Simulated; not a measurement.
# Li2AgAl, PBE: a self-consistent calculation at fixed positions

Program: an electronic-structure code (development build), plane waves with its own PAW datasets. The cell is strained, with displaced atoms. It was generated, and needn't be a real material.

## Input

Lengths are in Å, energies in eV and positions fractional. Keys for the starting density, mixing and convergence are left out.

```yaml
crystal:
  lattice:
    - [7.5e-05, 3.279629, 3.279555]
    - [3.280178, -0.000201, 3.27983]
    - [3.279944, 3.279671, 3.3e-05]
  atoms:
    - { symbol: Li, position: [0.38905, 0.447428, 0.652614] }
    - { symbol: Ag, position: [0.784013, 0.668707, 0.829914] }
    - { symbol: Al, position: [0.116951, 0.926945, 0.021767] }
    - { symbol: Li, position: [0.166659, 0.321514, 0.360946] }
kpoints:
  mp_grid: { grid: [5, 5, 5], shift: [0.0, 0.0, 0.0] }
magnetization:
  spin_polarized: false
scf:
  occupations: { method: fermi_dirac }
  lower_state_search: "off"
hamiltonian:
  pseudopotentials: { kind: paw }
  xc: pbe
basis:
  ecutwfc: 420
```

## Result

- Free energy: -8537.3786 eV per cell, -2134.3446 eV per atom (its zero depends on the PAW datasets)
- Energy extrapolated to zero smearing: -8537.3534 eV per cell
- Valence electrons: 28
- k-points at the start of the run: 63
- Spin: not polarised

Electrons near each atom are the smooth valence density's integral over a sphere (radii in Å: Li 1.40, Ag 1.40, Al 1.40). The spheres may overlap, only waves up to 11 Å⁻¹ are summed, and the values aren't ionic charges.

| Atom | Electrons |
|---|---|
| Li 1 | 2.91 |
| Ag 2 | 18.11 |
| Al 3 | 1.97 |
| Li 4 | 2.82 |

Long-wave Fourier components of the smooth valence density, as the integral over the cell of the density times exp(-iG·r), in electrons:

| h k l | d, Å | Re | Im |
|---|---|---|---|
| 0 1 0 | 3.788 | -9.13 | 10.6 |
| 1 1 1 | 3.787 | -2.86 | -13.1 |
| 0 0 1 | 3.787 | 5.47 | 12.7 |
| 1 0 0 | 3.787 | 3.30 | 10.3 |
| 0 1 1 | 3.280 | -12.0 | 0.73 |
| 1 0 1 | 3.280 | -9.70 | 8.11 |
| 1 1 0 | 3.280 | -13.1 | -2.57 |
| 1 2 1 | 2.319 | 11.7 | 2.24 |
| 1 -1 0 | 2.319 | 9.73 | -4.65 |
| 0 1 -1 | 2.319 | 7.18 | 10.3 |
| 1 1 2 | 2.319 | 9.00 | -9.24 |
| 1 0 -1 | 2.319 | 9.90 | 5.85 |
| 2 1 1 | 2.319 | 11.8 | -3.13 |
| 0 2 1 | 1.978 | 4.01 | -6.78 |

This state isn't known to be the ground state.
